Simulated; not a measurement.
# Ir4Te8Se, PBE: a self-consistent calculation at fixed positions

Program: an electronic-structure code (development build), plane waves with its own PAW datasets. The cell is a crystal's, with a point defect. It was generated, and needn't be a real material.

## Input

Lengths are in Å, energies in eV and positions fractional. Keys for the starting density, mixing and convergence are left out.

```yaml
crystal:
  lattice:
    - [6.941444, -0.084385, 0.006694]
    - [-0.084385, 6.786931, -0.035818]
    - [0.006694, -0.035818, 6.96744]
  atoms:
    - { symbol: Ir, position: [0.946659, 0.007361, 0.014675] }
    - { symbol: Ir, position: [0.49977, 0.976046, 0.504571] }
    - { symbol: Ir, position: [0.507967, 0.525961, 0.04573] }
    - { symbol: Ir, position: [0.003319, 0.509603, 0.502809] }
    - { symbol: Te, position: [0.396913, 0.349623, 0.389737] }
    - { symbol: Te, position: [0.162122, 0.648431, 0.863238] }
    - { symbol: Te, position: [0.890384, 0.109383, 0.629277] }
    - { symbol: Te, position: [0.598767, 0.84982, 0.135402] }
    - { symbol: Te, position: [0.638606, 0.646073, 0.640678] }
    - { symbol: Te, position: [0.900219, 0.352457, 0.120069] }
    - { symbol: Te, position: [0.151667, 0.887602, 0.348873] }
    - { symbol: Te, position: [0.396989, 0.12914, 0.885778] }
    - { symbol: Se, position: [0.315279, 0.080578, 0.164731] }
kpoints:
  mp_grid: { grid: [3, 3, 3], shift: [0.0, 0.5, 0.5] }
magnetization:
  spin_polarized: false
scf:
  occupations: { method: methfessel_paxton, width: 0.1286 }
  lower_state_search: "off"
hamiltonian:
  pseudopotentials: { kind: paw }
  xc: pbe
total_charge: -1
basis:
  ecutwfc: 420
```

## Result

- Free energy: -109025.8592 eV per cell, -8386.6046 eV per atom (its zero depends on the PAW datasets)
- Energy extrapolated to zero smearing: -109025.8614 eV per cell
- Valence electrons: 213
- k-points at the start of the run: 14
- Spin: not polarised

Electrons near each atom are the smooth valence density's integral over a sphere (radii in Å: Ir 1.40, Te 1.40, Se 1.40). The spheres may overlap, only waves up to 11 Å⁻¹ are summed, and the values aren't ionic charges.

| Atom | Electrons |
|---|---|
| Ir 1 | 15.97 |
| Ir 2 | 15.97 |
| Ir 3 | 15.99 |
| Ir 4 | 15.68 |
| Te 5 | 14.15 |
| Te 6 | 14.00 |
| Te 7 | 14.00 |
| Te 8 | 14.40 |
| Te 9 | 14.05 |
| Te 10 | 14.10 |
| Te 11 | 14.45 |
| Te 12 | 14.59 |
| Se 13 | 16.39 |

Long-wave Fourier components of the smooth valence density, as its integral over the cell times exp(-iG·r), in electrons:

| h k l | d, Å | Re | Im |
|---|---|---|---|
| 0 0 1 | 6.967 | 8.49 | -17.2 |
| 1 0 0 | 6.940 | -11.8 | -12.2 |
| 0 1 0 | 6.785 | 18.6 | -0.86 |
| 1 0 1 | 4.921 | -16.4 | 4.40 |
| 1 0 -1 | 4.913 | 9.17 | -10.8 |
| 1 -1 0 | 4.912 | 0.16 | -3.57 |
| 0 1 -1 | 4.886 | 13.9 | 6.33 |
| 0 1 1 | 4.836 | -1.79 | -13.0 |
| 1 1 0 | 4.793 | -9.41 | -13.8 |
| 1 -1 1 | 4.031 | 3.36 | -2.38 |
| 1 -1 -1 | 3.998 | 27.9 | 5.29 |
| 1 1 -1 | 3.960 | 30.5 | -9.44 |
| 1 1 1 | 3.938 | 4.30 | 0.55 |
| 0 0 2 | 3.484 | 32.8 | -20.3 |

This state isn't known to be the ground state.
